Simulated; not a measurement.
# Ti2Sb2Ni2Li3BrO, a composed functional: a self-consistent calculation at fixed positions

Program: an electronic-structure code (development build), plane waves with its own PAW datasets. The cell is a stack of two films. It was generated, and needn't be a real material.

## Input

Lengths are in Å, energies in eV and positions fractional. Keys for the starting density, mixing and convergence are left out.

```yaml
crystal:
  lattice:
    - [3.925545, -0.046296, -0.114779]
    - [0.046296, -4.058091, -0.123951]
    - [-0.295101, 0.318685, 10.317943]
  atoms:
    - { symbol: Ti, position: [0.585235, 0.807257, 0.069925] }
    - { symbol: Ti, position: [0.065625, 0.319662, 0.362251] }
    - { symbol: Sb, position: [0.57398, 0.302434, 0.209186] }
    - { symbol: Sb, position: [0.080693, 0.805996, 0.500204] }
    - { symbol: Ni, position: [0.053232, 0.802742, 0.213164] }
    - { symbol: Ni, position: [0.563499, 0.301787, 0.492253] }
    - { symbol: Li, position: [0.571882, 0.587385, 0.869046] }
    - { symbol: Li, position: [0.089483, 0.087637, 0.857102] }
    - { symbol: Li, position: [0.584665, 0.077741, 0.672542] }
    - { symbol: Br, position: [0.083682, 0.579392, 0.676544] }
    - { symbol: O, position: [0.574689, 0.068313, 0.858885] }
kpoints:
  mp_grid: { grid: [5, 5, 2], shift: [0.5, 0.5, 0.0] }
magnetization:
  spin_polarized: false
scf:
  occupations: { method: fermi_dirac }
  lower_state_search: "off"
hamiltonian:
  pseudopotentials: { kind: paw }
  xc:
    exchange: { pbe: { weight: 1.0, kappa: 1.152, mu: 0.1814 } }
    correlation: pbe
basis:
  ecutwfc: 420
```

## Result

- Free energy: -33481.7953 eV per cell, -3043.7996 eV per atom (its zero depends on the PAW datasets)
- Energy extrapolated to zero smearing: -33481.7042 eV per cell
- Valence electrons: 112
- k-points at the start of the run: 26
- Spin: not polarised

Electrons near each atom are the smooth valence density's integral over a sphere (radii in Å: Ti 1.40, Sb 1.40, Ni 1.38, Li 1.40, Br 1.40, O 0.95). The spheres may overlap, only waves up to 11 Å⁻¹ are summed, and the values aren't ionic charges.

| Atom | Electrons |
|---|---|
| Ti 1 | 11.15 |
| Ti 2 | 11.74 |
| Sb 3 | 13.59 |
| Sb 4 | 13.84 |
| Ni 5 | 17.82 |
| Ni 6 | 17.84 |
| Li 7 | 3.22 |
| Li 8 | 3.20 |
| Li 9 | 3.40 |
| Br 10 | 6.61 |
| O 11 | 5.63 |

Long-wave Fourier components of the smooth valence density, as its integral over the cell times exp(-iG·r), in electrons:

| h k l | d, Å | Re | Im |
|---|---|---|---|
| 0 0 1 | 10.291 | -18.0 | -28.1 |
| 0 0 2 | 5.145 | 1.70 | -5.35 |
| 0 1 0 | 4.052 | 2.63 | -1.16 |
| 1 0 0 | 3.920 | -2.40 | 2.64 |
| 0 1 -1 | 3.850 | 8.34 | 13.2 |
| 1 0 -1 | 3.734 | -8.34 | 16.1 |
| 0 1 1 | 3.695 | 11.8 | 18.2 |
| 1 0 1 | 3.596 | -10.9 | -2.07 |
| 0 0 3 | 3.430 | -33.9 | 7.41 |
| 0 1 -2 | 3.281 | -18.8 | -1.45 |
| 1 0 -2 | 3.207 | -17.8 | 0.46 |
| 0 1 2 | 3.094 | 16.2 | -4.51 |
| 1 0 2 | 3.036 | -11.3 | 8.07 |
| 1 1 0 | 2.847 | 15.4 | 27.0 |

This state isn't known to be the ground state.
